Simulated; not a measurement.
# K2OsO2Cl4, a composed functional: a self-consistent calculation at fixed positions

Program: an electronic-structure code (development build), plane waves with its own PAW datasets. The cell is strained, with displaced atoms. It was generated, and needn't be a real material.

## Input

Lengths are in Å, energies in eV and positions fractional. Keys for the starting density, mixing and convergence are left out.

```yaml
crystal:
  lattice:
    - [-3.431293, 3.362927, 4.253911]
    - [3.424274, -3.344908, 4.23391]
    - [3.436189, 3.349803, -4.239518]
  atoms:
    - { symbol: K, position: [0.740797, 0.24939, 0.508522] }
    - { symbol: K, position: [0.255939, 0.742478, 0.493487] }
    - { symbol: Os, position: [0.013212, 0.997887, 0.008427] }
    - { symbol: O, position: [0.203916, 0.211697, 0.005961] }
    - { symbol: O, position: [0.798411, 0.799635, 9.4e-05] }
    - { symbol: Cl, position: [0.228252, 0.243122, 0.480875] }
    - { symbol: Cl, position: [0.259821, 0.759334, 0.000239] }
    - { symbol: Cl, position: [0.746313, 0.757507, 0.515889] }
    - { symbol: Cl, position: [0.748814, 0.239522, 0.00051] }
kpoints:
  mp_grid: { grid: [4, 4, 4], shift: [0.0, 0.5, 0.0] }
magnetization:
  spin_polarized: false
scf:
  occupations: { method: fermi_dirac, width: 0.1274 }
  lower_state_search: "off"
hamiltonian:
  pseudopotentials: { kind: paw }
  xc: { exchange: { rpw86: 0.44, rpbe: 0.56 }, correlation: pbe }
basis:
  ecutwfc: 420
```

## Result

- Free energy: -20023.1303 eV per cell, -2224.7923 eV per atom (its zero depends on the PAW datasets)
- Energy extrapolated to zero smearing: -20023.1287 eV per cell
- Valence electrons: 74
- k-points at the start of the run: 32
- Spin: not polarised

Electrons near each atom are the smooth valence density's integral over a sphere (radii in Å: K 1.40, Os 1.40, O 0.95, Cl 1.28). The spheres may overlap, only waves up to 11 Å⁻¹ are summed, and the values aren't ionic charges.

| Atom | Electrons |
|---|---|
| K 1 | 7.83 |
| K 2 | 7.83 |
| Os 3 | 16.07 |
| O 4 | 5.70 |
| O 5 | 5.71 |
| Cl 6 | 6.35 |
| Cl 7 | 6.31 |
| Cl 8 | 6.30 |
| Cl 9 | 6.27 |

Long-wave Fourier components of the smooth valence density, as its integral over the cell times exp(-iG·r), in electrons:

| h k l | d, Å | Re | Im |
|---|---|---|---|
| 1 0 -1 | 5.340 | 17.8 | -0.26 |
| 0 1 0 | 5.331 | 16.7 | 0.05 |
| 1 0 0 | 5.276 | 15.5 | -0.98 |
| 0 1 -1 | 5.254 | 17.0 | 0.72 |
| 0 0 1 | 4.801 | 9.41 | -0.91 |
| 1 -1 0 | 4.795 | 9.28 | 0.54 |
| 1 1 -1 | 4.244 | 10.1 | -0.07 |
| 1 -1 -1 | 3.430 | 14.1 | -0.45 |
| 1 -1 1 | 3.356 | 14.0 | -2.09 |
| 2 0 -1 | 3.184 | 12.2 | 0.68 |
| 1 1 0 | 3.183 | 12.2 | -0.72 |
| 1 1 -2 | 3.177 | 12.3 | 0.32 |
| 0 2 -1 | 3.171 | 12.2 | 1.61 |
| 0 1 1 | 2.876 | 10.7 | -0.45 |

This state isn't known to be the ground state.
